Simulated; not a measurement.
# Fe2C2O6, a composed functional: a self-consistent calculation at fixed positions

Program: an electronic-structure code (development build), plane waves with its own PAW datasets. The cell matches entry 9015885 of the Crystallography Open Database, at 1.031 times its volume per atom.

## Input

Lengths are in Å, energies in eV and positions fractional. Keys for the starting density, mixing and convergence are left out.

```yaml
crystal:
  lattice:
    - [2.1959277, 1.26781997, 4.21542361]
    - [-2.1959277, 1.26781997, 4.21542361]
    - [0.0, -2.53563993, 4.21542361]
  atoms:
    - { symbol: Fe, position: [0.0, 0.0, 0.0] }
    - { symbol: Fe, position: [0.5, 0.5, 0.5] }
    - { symbol: C, position: [0.25, 0.25, 0.25] }
    - { symbol: C, position: [0.75, 0.75, 0.75] }
    - { symbol: O, position: [0.5386, 0.9614, 0.25] }
    - { symbol: O, position: [0.25, 0.5386, 0.9614] }
    - { symbol: O, position: [0.9614, 0.25, 0.5386] }
    - { symbol: O, position: [0.4614, 0.0386, 0.75] }
    - { symbol: O, position: [0.75, 0.4614, 0.0386] }
    - { symbol: O, position: [0.0386, 0.75, 0.4614] }
kpoints:
  mp_grid: { grid: [5, 5, 5], shift: [0.0, 0.0, 0.0] }
magnetization:
  spin_polarized: false
scf:
  occupations: { method: fermi_dirac, width: 0.0634 }
  lower_state_search: "off"
hamiltonian:
  pseudopotentials: { kind: paw }
  xc: { exchange: { pbe: 0.84, b88: 0.16 }, correlation: lda }
basis:
  ecutwfc: 420
```

## Result

- Free energy: -12976.8092 eV per cell, -1297.6809 eV per atom (its zero depends on the PAW datasets)
- Energy extrapolated to zero smearing: -12976.8091 eV per cell
- Valence electrons: 76
- k-points at the start of the run: 19
- Spin: not polarised

Electrons near each atom are the smooth valence density's integral over a sphere (radii in Å: Fe 1.40, C 1.06, O 0.95). The spheres may overlap, only waves up to 11 Å⁻¹ are summed, and the values aren't ionic charges.

| Atom | Electrons |
|---|---|
| Fe 1 | 17.29 |
| Fe 2 | 17.29 |
| C 3 | 6.24 |
| C 4 | 6.24 |
| O 5 | 6.15 |
| O 6 | 6.15 |
| O 7 | 6.15 |
| O 8 | 6.15 |
| O 9 | 6.15 |
| O 10 | 6.15 |

Long-wave Fourier components of the smooth valence density, as its integral over the cell times exp(-iG·r), in electrons:

| h k l | d, Å | Re | Im |
|---|---|---|---|
| 1 1 0 | 3.259 | 14.6 | 0.00 |
| 0 1 1 | 3.259 | 14.6 | 0.00 |
| 1 0 1 | 3.259 | 14.6 | 0.00 |
| 1 2 1 | 2.431 | 27.1 | 0.00 |
| 2 1 1 | 2.431 | 27.1 | 0.00 |
| 1 1 2 | 2.431 | 27.1 | 0.00 |
| 0 1 -1 | 2.196 | 11.8 | 0.00 |
| 1 0 -1 | 2.196 | 11.8 | 0.00 |
| 1 -1 0 | 2.196 | 11.8 | 0.00 |
| 2 2 2 | 2.108 | -4.35 | 0.00 |
| 1 2 0 | 1.948 | -14.3 | 0.00 |
| 2 1 0 | 1.948 | 14.3 | 0.00 |
| 0 1 2 | 1.948 | -14.3 | 0.00 |
| 0 2 1 | 1.948 | 14.3 | 0.00 |

This state isn't known to be the ground state.
